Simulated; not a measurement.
# P4Cu2Y2, PBE: a self-consistent calculation at fixed positions

Program: an electronic-structure code (development build), plane waves with its own PAW datasets. The cell matches entry 1531280 of the Crystallography Open Database, at 1.041 times its volume per atom.

## Input

Lengths are in Å, energies in eV and positions fractional. Keys for the starting density, mixing and convergence are left out.

```yaml
crystal:
  lattice:
    - [2.680149, 2.709082, 0.0]
    - [2.680149, -2.709082, 0.0]
    - [0.0, 0.0, -9.82257]
  atoms:
    - { symbol: P, position: [0.25, 0.25, 0.0] }
    - { symbol: P, position: [0.75, 0.75, 0.0] }
    - { symbol: Cu, position: [0.25, 0.25, 0.5] }
    - { symbol: Cu, position: [0.75, 0.75, 0.5] }
    - { symbol: "Y", position: [0.25, 0.75, 0.76584] }
    - { symbol: "Y", position: [0.75, 0.25, 0.23416] }
    - { symbol: P, position: [0.25, 0.75, 0.3414] }
    - { symbol: P, position: [0.75, 0.25, 0.6586] }
kpoints:
  mp_grid: { grid: [5, 5, 2], shift: [0.0, 0.0, 0.0] }
magnetization:
  spin_polarized: false
scf:
  occupations: { method: fermi_dirac, width: 0.1172 }
  lower_state_search: "off"
hamiltonian:
  pseudopotentials: { kind: paw }
  xc: pbe
basis:
  ecutwfc: 420
```

## Result

- Free energy: -23977.4538 eV per cell, -2997.1817 eV per atom (its zero depends on the PAW datasets)
- Energy extrapolated to zero smearing: -23977.3940 eV per cell
- Valence electrons: 80
- k-points at the start of the run: 18
- Spin: not polarised

Electrons near each atom are the smooth valence density's integral over a sphere (radii in Å: P 1.39, Cu 1.40, Y 1.40). The spheres may overlap, only waves up to 11 Å⁻¹ are summed, and the values aren't ionic charges.

| Atom | Electrons |
|---|---|
| P 1 | 4.34 |
| P 2 | 4.34 |
| Cu 3 | 18.76 |
| Cu 4 | 18.76 |
| Y 5 | 8.89 |
| Y 6 | 8.89 |
| P 7 | 4.67 |
| P 8 | 4.67 |

Long-wave Fourier components of the smooth valence density, as its integral over the cell times exp(-iG·r), in electrons:

| h k l | d, Å | Re | Im |
|---|---|---|---|
| 0 0 1 | 9.823 | -30.7 | 0.00 |
| 0 0 2 | 4.911 | 22.4 | 0.00 |
| 0 1 1 | 3.553 | -8.25 | 0.00 |
| 0 1 -1 | 3.553 | 8.25 | 0.00 |
| 1 0 1 | 3.553 | 8.25 | 0.00 |
| 1 0 -1 | 3.553 | -8.25 | 0.00 |
| 0 0 3 | 3.274 | -25.3 | 0.00 |
| 0 1 2 | 3.011 | -5.36 | 0.00 |
| 0 1 -2 | 3.011 | 5.36 | 0.00 |
| 1 0 2 | 3.011 | 5.36 | 0.00 |
| 1 0 -2 | 3.011 | -5.36 | 0.00 |
| 1 -1 0 | 2.709 | 18.5 | 0.00 |
| 1 1 0 | 2.680 | -18.5 | 0.00 |
| 1 -1 1 | 2.612 | -24.2 | 0.00 |

This state isn't known to be the ground state.
